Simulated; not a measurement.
# Si2EuAu2AgMgSb, PBE: a self-consistent calculation at fixed positions

Program: an electronic-structure code (development build), plane waves with its own PAW datasets. The cell is a stack of two films. It was generated, and needn't be a real material.

## Input

Lengths are in Å, energies in eV and positions fractional. Keys for the starting density, mixing and convergence are left out.

```yaml
crystal:
  lattice:
    - [5.334385, 0.008259, 0.011928]
    - [1.981492, -4.084605, 0.005532]
    - [0.019546, -0.00233, 8.750598]
  atoms:
    - { symbol: Si, position: [0.182917, 0.880134, 0.252082] }
    - { symbol: Si, position: [0.799352, 0.042698, 0.398851] }
    - { symbol: Eu, position: [0.81579, 0.568329, 0.066346] }
    - { symbol: Au, position: [0.567311, 0.621636, 0.441579] }
    - { symbol: Au, position: [0.395217, 0.262637, 0.20109] }
    - { symbol: Ag, position: [0.418513, 0.156057, 0.594465] }
    - { symbol: Mg, position: [0.814692, 0.434995, 0.688071] }
    - { symbol: Sb, position: [0.500915, 0.060055, 0.887384] }
kpoints:
  mp_grid: { grid: [4, 5, 2], shift: [0.5, 0.5, 0.5] }
magnetization:
  spin_polarized: false
scf:
  occupations: { method: fermi_dirac }
  lower_state_search: "off"
hamiltonian:
  pseudopotentials: { kind: paw }
  xc: pbe
basis:
  ecutwfc: 420
```

## Result

- Free energy: -52329.0699 eV per cell, -6541.1337 eV per atom (its zero depends on the PAW datasets)
- Energy extrapolated to zero smearing: -52328.6186 eV per cell
- Valence electrons: 107
- k-points at the start of the run: 20
- Spin: not polarised

Electrons near each atom are the smooth valence density's integral over a sphere (radii in Å: Si 1.40, Eu 1.40, Au 1.40, Ag 1.40, Mg 1.40, Sb 1.40). The spheres may overlap, only waves up to 11 Å⁻¹ are summed, and the values aren't ionic charges.

| Atom | Electrons |
|---|---|
| Si 1 | 3.51 |
| Si 2 | 3.52 |
| Eu 3 | 14.83 |
| Au 4 | 18.09 |
| Au 5 | 17.99 |
| Ag 6 | 18.21 |
| Mg 7 | 8.90 |
| Sb 8 | 13.24 |

Long-wave Fourier components of the smooth valence density, as its integral over the cell times exp(-iG·r), in electrons:

| h k l | d, Å | Re | Im |
|---|---|---|---|
| 0 0 1 | 8.751 | -7.71 | -7.42 |
| 1 0 0 | 4.803 | -42.0 | 8.88 |
| 0 0 2 | 4.375 | 7.51 | -14.5 |
| 1 0 1 | 4.217 | 8.88 | 4.52 |
| 1 0 -1 | 4.204 | 19.5 | 3.06 |
| 1 1 0 | 4.121 | -32.2 | -5.49 |
| 0 1 0 | 4.088 | -7.83 | -18.1 |
| 1 1 1 | 3.734 | -7.86 | 0.99 |
| 1 1 -1 | 3.723 | -16.8 | 14.6 |
| 0 1 1 | 3.704 | 6.69 | 10.6 |
| 0 1 -1 | 3.703 | -3.48 | -10.8 |
| 1 0 2 | 3.241 | -9.37 | 5.69 |
| 1 0 -2 | 3.228 | -2.56 | 15.8 |
| 1 1 2 | 3.006 | 1.73 | 2.70 |

This state isn't known to be the ground state.
